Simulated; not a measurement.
# Sn2Pd4Tb2, PBE: a self-consistent calculation at fixed positions

Program: an electronic-structure code (development build), plane waves with its own PAW datasets. The cell is strained, with displaced atoms. It was generated, and needn't be a real material.

## Input

Lengths are in Å, energies in eV and positions fractional. Keys for the starting density, mixing and convergence are left out.

```yaml
crystal:
  lattice:
    - [-3.473627, -0.128979, 3.389769]
    - [3.487502, 0.072674, 3.403644]
    - [0.201654, 6.803611, -0.056305]
  atoms:
    - { symbol: Sn, position: [0.028048, 0.002756, 0.988406] }
    - { symbol: Sn, position: [0.501153, 0.514448, 0.499425] }
    - { symbol: Pd, position: [0.001498, 0.519332, 0.25047] }
    - { symbol: Pd, position: [0.479279, 0.993001, 0.757143] }
    - { symbol: Pd, position: [0.048213, 0.455153, 0.747569] }
    - { symbol: Pd, position: [0.486535, 0.982792, 0.257088] }
    - { symbol: Tb, position: [0.987223, 0.021388, 0.51822] }
    - { symbol: Tb, position: [0.507559, 0.489295, 0.984165] }
kpoints:
  mp_grid: { grid: [4, 4, 3], shift: [0.0, 0.5, 0.0] }
magnetization:
  spin_polarized: false
scf:
  occupations: { method: fermi_dirac }
  lower_state_search: "off"
hamiltonian:
  pseudopotentials: { kind: paw }
  xc: pbe
basis:
  ecutwfc: 420
```

## Result

- Free energy: -59822.8657 eV per cell, -7477.8582 eV per atom (its zero depends on the PAW datasets)
- Energy extrapolated to zero smearing: -59821.9941 eV per cell
- Valence electrons: 138
- k-points at the start of the run: 24
- Spin: not polarised

Electrons near each atom are the smooth valence density's integral over a sphere (radii in Å: Sn 1.40, Pd 1.40, Tb 1.40). The spheres may overlap, only waves up to 11 Å⁻¹ are summed, and the values aren't ionic charges.

| Atom | Electrons |
|---|---|
| Sn 1 | 12.29 |
| Sn 2 | 12.26 |
| Pd 3 | 17.22 |
| Pd 4 | 17.34 |
| Pd 5 | 17.39 |
| Pd 6 | 17.25 |
| Tb 7 | 16.97 |
| Tb 8 | 16.96 |

Long-wave Fourier components of the smooth valence density, as its integral over the cell times exp(-iG·r), in electrons:

| h k l | d, Å | Re | Im |
|---|---|---|---|
| 0 0 1 | 6.794 | -0.30 | 4.45 |
| 0 1 0 | 4.870 | 0.56 | -2.35 |
| 1 0 0 | 4.847 | -0.71 | -7.81 |
| 1 0 -1 | 4.048 | -12.8 | -2.65 |
| 0 1 1 | 4.014 | -0.60 | 1.36 |
| 0 1 -1 | 3.905 | -14.1 | -1.60 |
| 1 0 1 | 3.851 | -3.48 | -1.83 |
| 1 -1 0 | 3.476 | -5.93 | 5.50 |
| 0 0 2 | 3.397 | -8.24 | 2.98 |
| 1 1 0 | 3.396 | -7.36 | -5.80 |
| 1 -1 -1 | 3.171 | 7.14 | -11.3 |
| 1 1 -1 | 3.058 | -1.15 | -2.86 |
| 1 -1 1 | 3.023 | -6.30 | -0.93 |
| 1 1 1 | 3.018 | 1.34 | 3.05 |

This state isn't known to be the ground state.
